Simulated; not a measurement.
# Pd2F4, PBE +U with spin-orbit coupling: a self-consistent calculation at fixed positions

Program: an electronic-structure code (development build), plane waves with its own PAW datasets. The cell is a known structure type with other elements put in, at an estimated volume. It was generated, and needn't be a real material.

## Input

Lengths are in Å, energies in eV and positions fractional. Keys for the starting density, mixing and convergence are left out.

```yaml
crystal:
  lattice:
    - [5.09614945, 0.0, 0.0]
    - [0.0, 5.09614945, 0.0]
    - [0.0, 0.0, 3.34996238]
  atoms:
    - { symbol: Pd, position: [0.0, 0.0, 0.0] }
    - { symbol: Pd, position: [0.5, 0.5, 0.5] }
    - { symbol: F, position: [0.304, 0.304, 0.0] }
    - { symbol: F, position: [0.696, 0.696, 0.0] }
    - { symbol: F, position: [0.804, 0.196, 0.5] }
    - { symbol: F, position: [0.196, 0.804, 0.5] }
kpoints:
  mp_grid: { grid: [4, 4, 5], shift: [0.0, 0.0, 0.5] }
magnetization:
  noncollinear: true
  spin_orbit: true
scf:
  occupations: { method: fermi_dirac, width: 0.0141 }
hamiltonian:
  pseudopotentials: { kind: paw_fr }
  xc: pbe
  hubbard:
    projectors: all-electron-ortho-atomic
    sites: [{ species: Pd, l: d, u_eff: 1.58 }]
basis:
  ecutwfc: 420
```

## Result

- Free energy: -17177.0876 eV per cell, -2862.8479 eV per atom (its zero depends on the PAW datasets)
- Energy extrapolated to zero smearing: -17177.0865 eV per cell
- Valence electrons: 64
- k-points at the start of the run: 18
- Spin: spinor wavefunctions, with every site's spin moment under 0.01 μB

Electrons near each atom are the smooth valence density's integral over a sphere (radii in Å: Pd 1.40, F 0.96). The spheres may overlap, only waves up to 11 Å⁻¹ are summed, and the values aren't ionic charges.

| Atom | Electrons |
|---|---|
| Pd 1 | 16.97 |
| Pd 2 | 16.97 |
| F 3 | 6.63 |
| F 4 | 6.63 |
| F 5 | 6.63 |
| F 6 | 6.63 |

Eigenvalues of the Hubbard occupation matrices (spin and orbital together):

- Pd 1 4d: 0.64 0.64 0.69 0.69 0.99 0.99 0.99 0.99 0.99 0.99
- Pd 2 4d: 0.64 0.64 0.69 0.69 0.99 0.99 0.99 0.99 0.99 0.99

Long-wave Fourier components of the smooth valence density, as its integral over the cell times exp(-iG·r), in electrons:

| h k l | d, Å | Re | Im |
|---|---|---|---|
| 1 1 0 | 3.603 | 28.5 | 0.00 |
| 1 -1 0 | 3.603 | 28.5 | 0.00 |
| 0 1 1 | 2.799 | 14.9 | 0.00 |
| 0 1 -1 | 2.799 | 14.9 | 0.00 |
| 1 0 1 | 2.799 | 14.9 | 0.00 |
| 1 0 -1 | 2.799 | 14.9 | 0.00 |
| 0 2 0 | 2.548 | 4.85 | 0.00 |
| 2 0 0 | 2.548 | 4.85 | 0.00 |
| 1 1 1 | 2.454 | -17.0 | 0.00 |
| 1 1 -1 | 2.454 | -17.0 | 0.00 |
| 1 -1 1 | 2.454 | 17.0 | 0.00 |
| 1 -1 -1 | 2.454 | 17.0 | 0.00 |
| 1 2 0 | 2.279 | 10.6 | 0.00 |
| 1 -2 0 | 2.279 | -10.6 | 0.00 |

A later search on this cell and these settings reached a state 157 meV per atom lower, so the state above isn't the ground state.
